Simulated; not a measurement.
# Bi2Se3, revPBE: a self-consistent calculation at fixed positions

Program: an electronic-structure code (development build), plane waves with its own PAW datasets. The cell matches entry 9011965 of the Crystallography Open Database, at 1.026 times its volume per atom.

## Input

Lengths are in Å, energies in eV and positions fractional. Keys for the starting density, mixing and convergence are left out.

```yaml
crystal:
  lattice:
    - [2.089617, 3.619319, 0.0]
    - [-2.089617, 3.619319, 0.0]
    - [0.0, -2.412879, 9.62881]
  atoms:
    - { symbol: Bi, position: [0.4008, 0.4008, 0.2024] }
    - { symbol: Bi, position: [0.5992, 0.5992, 0.7976] }
    - { symbol: Se, position: [0.0, 0.0, 0.0] }
    - { symbol: Se, position: [0.2117, 0.2117, 0.6351] }
    - { symbol: Se, position: [0.7883, 0.7883, 0.3649] }
kpoints:
  mp_grid: { grid: [5, 5, 2], shift: [0.0, 0.0, 0.5] }
magnetization:
  spin_polarized: false
scf:
  occupations: { method: fermi_dirac }
  lower_state_search: "off"
hamiltonian:
  pseudopotentials: { kind: paw }
  xc: revpbe
basis:
  ecutwfc: 420
```

## Result

- Free energy: -41237.3244 eV per cell, -8247.4649 eV per atom (its zero depends on the PAW datasets)
- Energy extrapolated to zero smearing: -41237.3231 eV per cell
- Valence electrons: 78
- k-points at the start of the run: 15
- Spin: not polarised

Electrons near each atom are the smooth valence density's integral over a sphere (radii in Å: Bi 1.40, Se 1.40). The spheres may overlap, only waves up to 11 Å⁻¹ are summed, and the values aren't ionic charges.

| Atom | Electrons |
|---|---|
| Bi 1 | 12.65 |
| Bi 2 | 12.65 |
| Se 3 | 14.97 |
| Se 4 | 14.89 |
| Se 5 | 14.89 |

Long-wave Fourier components of the smooth valence density, as its integral over the cell times exp(-iG·r), in electrons:

| h k l | d, Å | Re | Im |
|---|---|---|---|
| 0 0 1 | 9.629 | 3.24 | 0.00 |
| 0 0 2 | 4.814 | -8.32 | 0.00 |
| 0 1 0 | 3.591 | 2.80 | 0.00 |
| 1 0 0 | 3.591 | 2.80 | 0.00 |
| 1 1 -1 | 3.591 | 2.80 | 0.00 |
| 0 1 -1 | 3.511 | -3.46 | 0.00 |
| 1 0 -1 | 3.511 | -3.46 | 0.00 |
| 1 1 0 | 3.511 | -3.46 | 0.00 |
| 0 1 1 | 3.236 | 11.0 | 0.00 |
| 1 0 1 | 3.236 | 11.0 | 0.00 |
| 1 1 -2 | 3.236 | 11.0 | 0.00 |
| 0 0 3 | 3.210 | 17.1 | 0.00 |
| 0 1 -2 | 3.067 | 47.7 | 0.00 |
| 1 0 -2 | 3.067 | 47.7 | 0.00 |

This state isn't known to be the ground state.
